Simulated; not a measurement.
# Sn2As2Na2AlLiSi, r2SCAN: a self-consistent calculation at fixed positions

Program: an electronic-structure code (development build), plane waves with its own PAW datasets. The cell is a stack of two films. It was generated, and needn't be a real material.

## Input

Lengths are in Å, energies in eV and positions fractional. Keys for the starting density, mixing and convergence are left out.

```yaml
crystal:
  lattice:
    - [4.282813, -0.08758, -0.028786]
    - [2.06556, 3.615305, -0.020574]
    - [-0.10918, -0.02707, 16.016513]
  atoms:
    - { symbol: Sn, position: [0.822696, 0.43304, 0.565256] }
    - { symbol: Sn, position: [0.86294, 0.446602, 0.222796] }
    - { symbol: As, position: [0.255045, 0.724368, 0.65932] }
    - { symbol: As, position: [0.546796, 0.159165, 0.296416] }
    - { symbol: Na, position: [0.527397, 0.136658, 0.052869] }
    - { symbol: Na, position: [0.226516, 0.800365, 0.412361] }
    - { symbol: Al, position: [0.793423, 0.339444, 0.956904] }
    - { symbol: Li, position: [0.264099, 0.547579, 0.847367] }
    - { symbol: Si, position: [0.783776, 0.357756, 0.778108] }
kpoints:
  mp_grid: { grid: [5, 5, 2], shift: [0.0, 0.5, 0.0] }
magnetization:
  spin_polarized: false
scf:
  occupations: { method: fermi_dirac, width: 0.1087 }
  lower_state_search: "off"
hamiltonian:
  pseudopotentials: { kind: paw }
  xc: r2scan
basis:
  ecutwfc: 500
```

## Result

- Free energy: -26165.3833 eV per cell, -2907.2648 eV per atom (its zero depends on the PAW datasets)
- Energy extrapolated to zero smearing: -26165.2899 eV per cell
- Valence electrons: 86
- k-points at the start of the run: 26
- Spin: not polarised

Electrons near each atom are the smooth valence density's integral over a sphere (radii in Å: Sn 1.40, As 1.40, Na 1.40, Al 1.40, Li 1.40, Si 1.40). The spheres may overlap, only waves up to 11 Å⁻¹ are summed, and the values aren't ionic charges.

| Atom | Electrons |
|---|---|
| Sn 1 | 12.12 |
| Sn 2 | 12.20 |
| As 3 | 13.88 |
| As 4 | 14.11 |
| Na 5 | 8.35 |
| Na 6 | 8.20 |
| Al 7 | 1.78 |
| Li 8 | 2.77 |
| Si 9 | 2.87 |

Long-wave Fourier components of the smooth valence density, as its integral over the cell times exp(-iG·r), in electrons:

| h k l | d, Å | Re | Im |
|---|---|---|---|
| 0 0 1 | 16.015 | -16.5 | -10.3 |
| 0 0 2 | 8.008 | -12.5 | -11.3 |
| 0 0 3 | 5.338 | 15.9 | 16.0 |
| 0 0 4 | 4.004 | 1.76 | -8.38 |
| 1 0 0 | 3.762 | -6.49 | 2.57 |
| 1 0 -1 | 3.671 | -19.8 | -1.86 |
| 0 1 0 | 3.657 | -9.87 | -5.56 |
| 1 0 1 | 3.654 | 6.17 | 13.3 |
| 1 1 0 | 3.629 | 9.87 | -0.90 |
| 0 1 -1 | 3.568 | 23.3 | -4.30 |
| 0 1 1 | 3.562 | -10.9 | -18.9 |
| 1 1 -1 | 3.550 | -18.9 | -4.53 |
| 1 1 1 | 3.529 | -8.11 | 24.6 |
| 1 0 -2 | 3.418 | -3.28 | 4.11 |

This state isn't known to be the ground state.
